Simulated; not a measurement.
# F6YV, PBEsol: a self-consistent calculation at fixed positions

Program: an electronic-structure code (development build), plane waves with its own PAW datasets. The cell is a known structure type with other elements put in, then strained and with its atoms displaced. It was generated, and needn't be a real material.

## Input

Lengths are in Å, energies in eV and positions fractional. Keys for the starting density, mixing and convergence are left out.

```yaml
crystal:
  lattice:
    - [-0.114219, 4.135514, 4.373809]
    - [4.120003, -0.027796, 4.287386]
    - [4.160535, 4.089623, -0.068328]
  atoms:
    - { symbol: F, position: [0.253774, 0.761846, 0.220215] }
    - { symbol: F, position: [0.288691, 0.72518, 0.725452] }
    - { symbol: F, position: [0.769498, 0.239455, 0.760147] }
    - { symbol: F, position: [0.755097, 0.234719, 0.280469] }
    - { symbol: F, position: [0.276346, 0.252883, 0.719909] }
    - { symbol: F, position: [0.779259, 0.73321, 0.205297] }
    - { symbol: "Y", position: [0.04764, 0.019428, 0.970626] }
    - { symbol: V, position: [0.508829, 0.508761, 0.487553] }
kpoints:
  mp_grid: { grid: [4, 4, 4], shift: [0.5, 0.5, 0.0] }
magnetization:
  spin_polarized: false
scf:
  occupations: { method: gaussian, width: 0.1682 }
  lower_state_search: "off"
hamiltonian:
  pseudopotentials: { kind: paw }
  xc: pbesol
basis:
  ecutwfc: 420
```

## Result

- Free energy: -11490.9432 eV per cell, -1436.3679 eV per atom (its zero depends on the PAW datasets)
- Energy extrapolated to zero smearing: -11490.8227 eV per cell
- Valence electrons: 66
- k-points at the start of the run: 32
- Spin: not polarised

Electrons near each atom are the smooth valence density's integral over a sphere (radii in Å: F 0.96, Y 1.40, V 1.40). The spheres may overlap, only waves up to 11 Å⁻¹ are summed, and the values aren't ionic charges.

| Atom | Electrons |
|---|---|
| F 1 | 6.77 |
| F 2 | 6.70 |
| F 3 | 6.71 |
| F 4 | 6.69 |
| F 5 | 6.72 |
| F 6 | 6.64 |
| Y 7 | 9.40 |
| V 8 | 11.98 |

Long-wave Fourier components of the smooth valence density, as its integral over the cell times exp(-iG·r), in electrons:

| h k l | d, Å | Re | Im |
|---|---|---|---|
| 1 0 0 | 4.973 | -3.54 | -1.45 |
| 0 0 1 | 4.900 | -2.76 | 0.84 |
| 0 1 0 | 4.844 | -2.95 | -0.47 |
| 1 1 1 | 4.799 | -4.02 | -1.50 |
| 1 1 0 | 4.363 | 29.0 | -3.47 |
| 0 1 1 | 4.195 | 29.0 | 3.52 |
| 1 0 1 | 4.126 | 28.9 | -1.61 |
| 1 0 -1 | 3.080 | 3.16 | 0.56 |
| 2 1 1 | 3.003 | 1.69 | -3.54 |
| 0 1 -1 | 2.992 | 2.26 | 1.66 |
| 1 2 1 | 2.971 | 2.45 | -5.46 |
| 1 -1 0 | 2.968 | 2.58 | 0.29 |
| 1 1 2 | 2.916 | 2.28 | 3.67 |
| 2 1 0 | 2.641 | -5.00 | -1.71 |

This state isn't known to be the ground state.
